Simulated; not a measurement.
# Sc4Hg4, r2SCAN: a self-consistent calculation at fixed positions

Program: an electronic-structure code (development build), plane waves with its own PAW datasets. The cell is a known structure type with other elements put in, at an estimated volume. It was generated, and needn't be a real material.

## Input

Lengths are in Å, energies in eV and positions fractional. Keys for the starting density, mixing and convergence are left out.

```yaml
crystal:
  lattice:
    - [3.957383, 0.0, 0.0]
    - [0.0, 3.957383, 0.0]
    - [0.0, 0.0, 12.490774]
  atoms:
    - { symbol: Sc, position: [0.0, 0.0, 0.0] }
    - { symbol: Sc, position: [0.5, 0.0, 0.5] }
    - { symbol: Sc, position: [0.5, 0.5, 0.0] }
    - { symbol: Sc, position: [0.0, 0.5, 0.5] }
    - { symbol: Hg, position: [0.25, 0.25, 0.153] }
    - { symbol: Hg, position: [0.25, 0.25, 0.653] }
    - { symbol: Hg, position: [0.75, 0.75, 0.347] }
    - { symbol: Hg, position: [0.75, 0.75, 0.847] }
kpoints:
  mp_grid: { grid: [5, 5, 2], shift: [0.0, 0.0, 0.5] }
magnetization:
  spin_polarized: false
scf:
  occupations: { method: fermi_dirac }
  lower_state_search: "off"
hamiltonian:
  pseudopotentials: { kind: paw }
  xc: r2scan
basis:
  ecutwfc: 500
```

## Result

- Free energy: -63864.6797 eV per cell, -7983.0850 eV per atom (its zero depends on the PAW datasets)
- Energy extrapolated to zero smearing: -63864.5692 eV per cell
- Valence electrons: 124
- k-points at the start of the run: 6
- Spin: not polarised

Electrons near each atom are the smooth valence density's integral over a sphere (radii in Å: Sc 1.40, Hg 1.40). The spheres may overlap, only waves up to 11 Å⁻¹ are summed, and the values aren't ionic charges.

| Atom | Electrons |
|---|---|
| Sc 1 | 10.10 |
| Sc 2 | 10.10 |
| Sc 3 | 10.10 |
| Sc 4 | 10.10 |
| Hg 5 | 18.80 |
| Hg 6 | 18.80 |
| Hg 7 | 18.80 |
| Hg 8 | 18.80 |

Long-wave Fourier components of the smooth valence density, as its integral over the cell times exp(-iG·r), in electrons:

| h k l | d, Å | Re | Im |
|---|---|---|---|
| 0 0 2 | 6.245 | 13.3 | 0.00 |
| 0 1 2 | 3.343 | -51.2 | 0.00 |
| 0 1 -2 | 3.343 | 51.2 | 0.00 |
| 1 0 2 | 3.343 | -51.2 | 0.00 |
| 1 0 -2 | 3.343 | 51.2 | 0.00 |
| 0 0 4 | 3.123 | -13.1 | 0.00 |
| 1 1 0 | 2.798 | -46.9 | 0.00 |
| 1 -1 0 | 2.798 | 46.9 | 0.00 |
| 1 1 1 | 2.731 | 22.8 | 0.00 |
| 1 1 -1 | 2.731 | 22.8 | 0.00 |
| 1 -1 1 | 2.731 | 22.8 | 0.00 |
| 1 -1 -1 | 2.731 | 22.8 | 0.00 |
| 1 1 2 | 2.554 | 14.5 | 0.00 |
| 1 1 -2 | 2.554 | 14.5 | 0.00 |

This state isn't known to be the ground state.
